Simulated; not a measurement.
# Br4Gd2, r2SCAN: a self-consistent calculation at fixed positions

Program: an electronic-structure code (development build), plane waves with its own PAW datasets. The cell is a known structure type with other elements put in, then strained and with its atoms displaced. It was generated, and needn't be a real material.

## Input

Lengths are in Å, energies in eV and positions fractional. Keys for the starting density, mixing and convergence are left out.

```yaml
crystal:
  lattice:
    - [4.866331, 0.033451, -0.035076]
    - [0.03016, 4.401415, 0.000764]
    - [-2.125279, -0.012614, 8.824558]
  atoms:
    - { symbol: Br, position: [0.045111, 0.273021, 0.575386] }
    - { symbol: Br, position: [0.904096, 0.64589, 0.343754] }
    - { symbol: Gd, position: [0.330787, 0.246009, 0.303749] }
    - { symbol: Gd, position: [0.64358, 0.636403, 0.666604] }
    - { symbol: Br, position: [0.736856, 0.302219, 0.010891] }
    - { symbol: Br, position: [0.27373, 0.845485, 0.049475] }
kpoints:
  mp_grid: { grid: [4, 4, 2], shift: [0.0, 0.5, 0.5] }
magnetization:
  spin_polarized: false
scf:
  occupations: { method: gaussian, width: 0.1071 }
  lower_state_search: standard
hamiltonian:
  pseudopotentials: { kind: paw }
  xc: r2scan
basis:
  ecutwfc: 500
```

## Result

- Free energy: -29855.2678 eV per cell, -4975.8780 eV per atom (its zero depends on the PAW datasets)
- Energy extrapolated to zero smearing: -29855.2572 eV per cell
- Valence electrons: 64
- k-points at the start of the run: 16
- Spin: not polarised

Electrons near each atom are the smooth valence density's integral over a sphere (radii in Å: Br 1.40, Gd 1.40). The spheres may overlap, only waves up to 11 Å⁻¹ are summed, and the values aren't ionic charges.

| Atom | Electrons |
|---|---|
| Br 1 | 6.23 |
| Br 2 | 6.23 |
| Gd 3 | 15.78 |
| Gd 4 | 15.77 |
| Br 5 | 6.06 |
| Br 6 | 6.10 |

Long-wave Fourier components of the smooth valence density, as its integral over the cell times exp(-iG·r), in electrons:

| h k l | d, Å | Re | Im |
|---|---|---|---|
| 0 0 1 | 8.809 | -10.2 | -6.14 |
| 1 0 0 | 4.723 | -7.59 | 0.21 |
| 1 0 -1 | 4.656 | 17.9 | 0.56 |
| 0 0 2 | 4.404 | -7.50 | -6.14 |
| 0 1 0 | 4.401 | -10.9 | -4.81 |
| 0 1 1 | 3.938 | -7.58 | -5.71 |
| 0 1 -1 | 3.936 | 21.6 | 6.87 |
| 1 0 1 | 3.798 | -17.7 | -3.08 |
| 1 0 -2 | 3.696 | -1.78 | -0.32 |
| 1 1 0 | 3.241 | -11.0 | -10.9 |
| 1 1 -1 | 3.219 | -3.26 | -5.68 |
| 1 -1 0 | 3.198 | 15.3 | -8.97 |
| 1 -1 -1 | 3.178 | -5.28 | -3.52 |
| 0 1 2 | 3.114 | 14.6 | 4.92 |

This state isn't known to be the ground state.
